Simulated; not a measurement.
# Si4Ce2, a composed functional: a self-consistent calculation at fixed positions

Program: an electronic-structure code (development build), plane waves with its own PAW datasets. The cell is a known structure type with other elements put in, then strained and with its atoms displaced. It was generated, and needn't be a real material.

## Input

Lengths are in Å, energies in eV and positions fractional. Keys for the starting density, mixing and convergence are left out.

```yaml
crystal:
  lattice:
    - [0.022388, 4.123776, -0.011041]
    - [4.151228, 0.022388, 0.025338]
    - [2.04413, 2.091679, -6.963327]
  atoms:
    - { symbol: Si, position: [0.420957, 0.424982, 0.167368] }
    - { symbol: Si, position: [0.139038, 0.660374, 0.67157] }
    - { symbol: Si, position: [0.371208, 0.871643, 0.315161] }
    - { symbol: Si, position: [0.585221, 0.604164, 0.80081] }
    - { symbol: Ce, position: [0.993191, 0.98759, 0.995221] }
    - { symbol: Ce, position: [0.787058, 0.221561, 0.488863] }
kpoints:
  mp_grid: { grid: [5, 5, 3], shift: [0.0, 0.0, 0.0] }
magnetization:
  spin_polarized: false
scf:
  occupations: { method: fermi_dirac }
  lower_state_search: "off"
hamiltonian:
  pseudopotentials: { kind: paw }
  xc:
    exchange: { pbe: { weight: 1.0, kappa: 0.717, mu: 0.1148 } }
    correlation: { pbe: { weight: 1.0, beta: 0.0337 } }
basis:
  ecutwfc: 420
```

## Result

- Free energy: -15455.4484 eV per cell, -2575.9081 eV per atom (its zero depends on the PAW datasets)
- Energy extrapolated to zero smearing: -15455.2832 eV per cell
- Valence electrons: 40
- k-points at the start of the run: 38
- Spin: not polarised

Electrons near each atom are the smooth valence density's integral over a sphere (radii in Å: Si 1.40, Ce 1.40). The spheres may overlap, only waves up to 11 Å⁻¹ are summed, and the values aren't ionic charges.

| Atom | Electrons |
|---|---|
| Si 1 | 3.59 |
| Si 2 | 3.69 |
| Si 3 | 3.64 |
| Si 4 | 3.66 |
| Ce 5 | 9.40 |
| Ce 6 | 9.43 |

Long-wave Fourier components of the smooth valence density, as its integral over the cell times exp(-iG·r), in electrons:

| h k l | d, Å | Re | Im |
|---|---|---|---|
| 0 0 1 | 6.970 | -0.18 | -0.25 |
| 0 1 0 | 3.992 | 4.99 | -2.74 |
| 0 1 1 | 3.965 | 1.52 | 3.71 |
| 1 0 1 | 3.960 | 2.42 | -2.77 |
| 1 0 0 | 3.948 | 4.80 | 4.01 |
| 0 0 2 | 3.485 | 7.34 | 0.54 |
| 0 1 -1 | 3.115 | 4.71 | 5.51 |
| 1 0 2 | 3.093 | 5.76 | 5.20 |
| 0 1 2 | 3.077 | 6.60 | -3.79 |
| 1 0 -1 | 3.076 | 3.48 | -5.13 |
| 1 1 1 | 2.941 | 0.03 | 0.77 |
| 1 -1 0 | 2.910 | 0.37 | 1.58 |
| 1 1 0 | 2.715 | 8.33 | 0.15 |
| 1 1 2 | 2.705 | 8.90 | 0.98 |

This state isn't known to be the ground state.
